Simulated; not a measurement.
# Dy2Li2, PBE: a self-consistent calculation at fixed positions

Program: an electronic-structure code (development build), plane waves with its own PAW datasets. The cell is a known structure type with other elements put in, at an estimated volume. It was generated, and needn't be a real material.

## Input

Lengths are in Å, energies in eV and positions fractional. Keys for the starting density, mixing and convergence are left out.

```yaml
crystal:
  lattice:
    - [1.70292002, 2.94954439, 0.0]
    - [5.10876006, -2.94954439, 0.0]
    - [0.0, 0.0, 3.33868785]
  atoms:
    - { symbol: Dy, position: [0.0, 0.0, 0.0] }
    - { symbol: Dy, position: [0.5, 0.5, 0.0] }
    - { symbol: Li, position: [0.0, 0.6667, 0.5] }
    - { symbol: Li, position: [0.5, 0.1667, 0.5] }
kpoints:
  mp_grid: { grid: [5, 3, 5], shift: [0.0, 0.5, 0.5] }
magnetization:
  spin_polarized: true
scf:
  occupations: { method: fermi_dirac }
hamiltonian:
  pseudopotentials: { kind: paw }
  xc: pbe
basis:
  ecutwfc: 420
```

## Result

- Free energy: -21615.9221 eV per cell, -5403.9805 eV per atom (its zero depends on the PAW datasets)
- Energy extrapolated to zero smearing: -21615.7789 eV per cell
- Valence electrons: 46
- k-points at the start of the run: 38 (the crystal's symmetry wasn't imposed)
- Spin: collinear
- Total spin moment of the cell: about 10.2 μB

Electrons near each atom are the smooth valence density's integral over a sphere (radii in Å: Dy 1.40, Li 1.40). The spheres may overlap, only waves up to 11 Å⁻¹ are summed, and the values aren't ionic charges. The spin moments are the program's own, from other spheres that don't overlap.

| Atom | Electrons | Spin moment, μB |
|---|---|---|
| Dy 1 | 18.14 | 4.73 |
| Dy 2 | 18.14 | 4.72 |
| Li 3 | 3.40 | 0.07 |
| Li 4 | 3.40 | 0.07 |

Long-wave Fourier components of the smooth valence density, as its integral over the cell times exp(-iG·r), in electrons:

| h k l | d, Å | Re | Im |
|---|---|---|---|
| 0 0 1 | 3.339 | 23.1 | 0.00 |
| 1 -1 0 | 2.950 | 22.9 | -3.19 |
| 1 1 0 | 2.950 | 22.9 | 3.19 |
| 0 2 0 | 2.950 | 22.9 | -3.18 |
| 1 -1 1 | 2.211 | 20.8 | 2.50 |
| 1 -1 -1 | 2.211 | 20.8 | 2.50 |
| 0 2 1 | 2.211 | 20.8 | 2.50 |
| 0 2 -1 | 2.211 | 20.8 | 2.50 |
| 1 1 1 | 2.211 | 20.8 | -2.49 |
| 1 1 -1 | 2.211 | 20.8 | -2.49 |
| 2 0 0 | 1.703 | 16.5 | 0.00 |
| 1 -3 0 | 1.703 | 16.5 | 0.00 |
| 1 3 0 | 1.703 | 16.5 | 0.00 |
| 0 0 2 | 1.669 | 16.0 | 0.00 |

This state isn't known to be the ground state. An open f shell has many self-consistent states, and a run often ends in a higher one.
